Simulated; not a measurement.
# C8Ca4, PBE: a self-consistent calculation at fixed positions

Program: an electronic-structure code (development build), plane waves with its own PAW datasets. The cell matches entry 1540818 of the Crystallography Open Database, at 1.000 times its volume per atom.

## Input

Lengths are in Å, energies in eV and positions fractional. Keys for the starting density, mixing and convergence are left out.

```yaml
crystal:
  lattice:
    - [4.22033, 5.91999, 0.0]
    - [4.19967, -5.91999, 0.0]
    - [0.17186, 0.23337, -3.92933]
  atoms:
    - { symbol: C, position: [0.313, 0.061, 0.808] }
    - { symbol: C, position: [0.687, 0.939, 0.192] }
    - { symbol: Ca, position: [0.516, 0.234, 0.283] }
    - { symbol: Ca, position: [0.484, 0.766, 0.717] }
    - { symbol: Ca, position: [0.984, 0.766, 0.217] }
    - { symbol: Ca, position: [0.016, 0.234, 0.783] }
    - { symbol: C, position: [0.19, 0.942, 0.683] }
    - { symbol: C, position: [0.81, 0.058, 0.317] }
    - { symbol: C, position: [0.75, 0.43, 0.683] }
    - { symbol: C, position: [0.25, 0.57, 0.317] }
    - { symbol: C, position: [0.75, 0.57, 0.808] }
    - { symbol: C, position: [0.25, 0.43, 0.192] }
kpoints:
  mp_grid: { grid: [3, 3, 5], shift: [0.0, 0.0, 0.5] }
magnetization:
  spin_polarized: false
scf:
  occupations: { method: fermi_dirac }
  lower_state_search: "off"
hamiltonian:
  pseudopotentials: { kind: paw }
  xc: pbe
basis:
  ecutwfc: 420
```

## Result

- Free energy: -9270.6962 eV per cell, -772.5580 eV per atom (its zero depends on the PAW datasets)
- Energy extrapolated to zero smearing: -9270.6962 eV per cell
- Valence electrons: 72
- k-points at the start of the run: 23
- Spin: not polarised

Electrons near each atom are the smooth valence density's integral over a sphere (radii in Å: C 1.06, Ca 1.40). The spheres may overlap, only waves up to 11 Å⁻¹ are summed, and the values aren't ionic charges.

| Atom | Electrons |
|---|---|
| C 1 | 4.54 |
| C 2 | 4.54 |
| Ca 3 | 8.43 |
| Ca 4 | 8.43 |
| Ca 5 | 8.42 |
| Ca 6 | 8.42 |
| C 7 | 4.53 |
| C 8 | 4.53 |
| C 9 | 4.59 |
| C 10 | 4.59 |
| C 11 | 4.59 |
| C 12 | 4.59 |

Long-wave Fourier components of the smooth valence density, as its integral over the cell times exp(-iG·r), in electrons:

| h k l | d, Å | Re | Im |
|---|---|---|---|
| 0 1 0 | 6.856 | 3.80 | 0.00 |
| 1 0 0 | 6.851 | -0.14 | 0.00 |
| 1 1 0 | 4.206 | -0.17 | 0.00 |
| 0 0 1 | 3.929 | -0.65 | 0.00 |
| 1 -2 0 | 3.569 | 0.11 | 0.00 |
| 2 -1 0 | 3.567 | 7.49 | 0.00 |
| 1 0 1 | 3.516 | 4.90 | 0.00 |
| 0 2 0 | 3.428 | -9.77 | 0.00 |
| 2 0 0 | 3.425 | 5.46 | 0.00 |
| 0 1 1 | 3.411 | 0.05 | 0.00 |
| 0 1 -1 | 3.408 | -0.10 | 0.00 |
| 1 -1 1 | 3.365 | -1.34 | 0.00 |
| 1 0 -1 | 3.310 | 1.64 | 0.00 |
| 1 -1 -1 | 3.186 | 7.20 | 0.00 |

This state isn't known to be the ground state.
